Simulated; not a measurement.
# SY, a composed functional +U: a self-consistent calculation at fixed positions

Program: an electronic-structure code (development build), plane waves with its own PAW datasets. The cell is a known structure type with other elements put in, then strained and with its atoms displaced. It was generated, and needn't be a real material.

## Input

Lengths are in Å, energies in eV and positions fractional. Keys for the starting density, mixing and convergence are left out.

```yaml
crystal:
  lattice:
    - [3.621086, 0.000168, -0.000658]
    - [0.000168, 3.620613, 0.002727]
    - [-0.000658, 0.002727, 3.62474]
  atoms:
    - { symbol: S, position: [0.964673, 0.002332, 0.938288] }
    - { symbol: "Y", position: [0.52356, 0.438314, 0.568484] }
kpoints:
  mp_grid: { grid: [5, 5, 5], shift: [0.5, 0.0, 0.0] }
magnetization:
  spin_polarized: false
scf:
  occupations: { method: fermi_dirac }
  lower_state_search: "off"
hamiltonian:
  pseudopotentials: { kind: paw }
  xc:
    exchange: { pbe: { weight: 1.0, kappa: 0.843, mu: 0.1743 } }
    correlation: pbe
  hubbard:
    projectors: all-electron-ortho-atomic
    sites: [{ species: "Y", l: d, u_eff: 7.62 }]
basis:
  ecutwfc: 420
```

## Result

- Free energy: -4711.4871 eV per cell, -2355.7435 eV per atom (its zero depends on the PAW datasets)
- Energy extrapolated to zero smearing: -4711.4590 eV per cell
- Valence electrons: 17
- k-points at the start of the run: 63
- Spin: not polarised

Electrons near each atom are the smooth valence density's integral over a sphere (radii in Å: S 1.32, Y 1.40). The spheres may overlap, only waves up to 11 Å⁻¹ are summed, and the values aren't ionic charges.

| Atom | Electrons |
|---|---|
| S 1 | 5.45 |
| Y 2 | 8.75 |

Eigenvalues of the Hubbard occupation matrices (for one spin):

- Y 2 4d: 0.09 0.09 0.11 0.14 0.41

Long-wave Fourier components of the smooth valence density, as its integral over the cell times exp(-iG·r), in electrons:

| h k l | d, Å | Re | Im |
|---|---|---|---|
| 0 0 1 | 3.625 | -2.43 | 4.05 |
| 1 0 0 | 3.621 | -2.76 | 1.75 |
| 0 1 0 | 3.621 | -2.13 | -2.43 |
| 0 1 1 | 2.563 | 6.02 | 0.51 |
| 1 0 -1 | 2.562 | 6.16 | 0.91 |
| 1 0 1 | 2.561 | 5.23 | -1.26 |
| 1 1 0 | 2.560 | 5.98 | 1.39 |
| 1 -1 0 | 2.560 | 5.47 | -1.69 |
| 0 1 -1 | 2.560 | 4.60 | 2.30 |
| 1 -1 -1 | 2.092 | -2.15 | 0.18 |
| 1 1 1 | 2.092 | -2.26 | 1.11 |
| 1 1 -1 | 2.091 | -1.53 | -2.08 |
| 1 -1 1 | 2.090 | -1.07 | 3.05 |
| 0 0 2 | 1.812 | 1.82 | -1.53 |

A later search on this cell and these settings reached a lower state, so the state above isn't the ground state.
